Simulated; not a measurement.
# Pb8Yb2Ni2, PBE: a self-consistent calculation at fixed positions

Program: an electronic-structure code (development build), plane waves with its own PAW datasets. The cell is a known structure type with other elements put in, then strained and with its atoms displaced. It was generated, and needn't be a real material.

## Input

Lengths are in Å, energies in eV and positions fractional. Keys for the starting density, mixing and convergence are left out.

```yaml
crystal:
  lattice:
    - [4.592758, 0.112754, -0.102206]
    - [2.083511, -8.750856, 0.073402]
    - [0.169135, 0.109135, -7.634121]
  atoms:
    - { symbol: Pb, position: [0.504693, 0.993654, 0.982034] }
    - { symbol: Pb, position: [0.479427, 0.009788, 0.526717] }
    - { symbol: Pb, position: [0.936381, 0.145406, 0.749121] }
    - { symbol: Pb, position: [0.128892, 0.838262, 0.226226] }
    - { symbol: Yb, position: [0.147579, 0.757771, 0.764092] }
    - { symbol: Yb, position: [0.875927, 0.239196, 0.269719] }
    - { symbol: Pb, position: [0.31131, 0.36973, 0.934999] }
    - { symbol: Pb, position: [0.678249, 0.638425, 0.46853] }
    - { symbol: Pb, position: [0.694408, 0.586094, 0.016324] }
    - { symbol: Pb, position: [0.311502, 0.356512, 0.549942] }
    - { symbol: Ni, position: [0.792035, 0.470816, 0.754191] }
    - { symbol: Ni, position: [0.255379, 0.548929, 0.264543] }
kpoints:
  mp_grid: { grid: [4, 2, 3], shift: [0.5, 0.5, 0.5] }
magnetization:
  spin_polarized: false
scf:
  occupations: { method: fermi_dirac }
  lower_state_search: "off"
hamiltonian:
  pseudopotentials: { kind: paw }
  xc: pbe
basis:
  ecutwfc: 420
```

## Result

- Free energy: -134520.1282 eV per cell, -11210.0107 eV per atom (its zero depends on the PAW datasets)
- Energy extrapolated to zero smearing: -134519.9816 eV per cell
- Valence electrons: 196
- k-points at the start of the run: 12
- Spin: not polarised

Electrons near each atom are the smooth valence density's integral over a sphere (radii in Å: Pb 1.40, Yb 1.40, Ni 1.38). The spheres may overlap, only waves up to 11 Å⁻¹ are summed, and the values aren't ionic charges.

| Atom | Electrons |
|---|---|
| Pb 1 | 12.06 |
| Pb 2 | 12.09 |
| Pb 3 | 12.12 |
| Pb 4 | 12.07 |
| Yb 5 | 21.99 |
| Yb 6 | 21.95 |
| Pb 7 | 12.14 |
| Pb 8 | 12.08 |
| Pb 9 | 12.28 |
| Pb 10 | 12.16 |
| Ni 11 | 17.86 |
| Ni 12 | 17.47 |

Long-wave Fourier components of the smooth valence density, as its integral over the cell times exp(-iG·r), in electrons:

| h k l | d, Å | Re | Im |
|---|---|---|---|
| 0 1 0 | 8.797 | -26.8 | -0.40 |
| 0 0 1 | 7.626 | -0.26 | 8.86 |
| 0 1 -1 | 5.840 | 5.47 | 4.32 |
| 0 1 1 | 5.687 | -7.62 | 5.17 |
| 1 0 0 | 4.490 | 9.71 | -7.03 |
| 0 2 0 | 4.399 | 1.89 | -4.32 |
| 1 1 0 | 4.386 | 17.9 | -7.73 |
| 1 0 1 | 3.955 | -2.07 | 0.76 |
| 1 1 1 | 3.861 | 7.90 | -9.41 |
| 0 2 -1 | 3.855 | 16.9 | 0.37 |
| 0 0 2 | 3.813 | -34.9 | 10.6 |
| 1 0 -1 | 3.788 | 4.54 | -0.72 |
| 0 2 1 | 3.767 | -3.49 | 10.1 |
| 1 1 -1 | 3.746 | -1.88 | 11.0 |

This state isn't known to be the ground state.
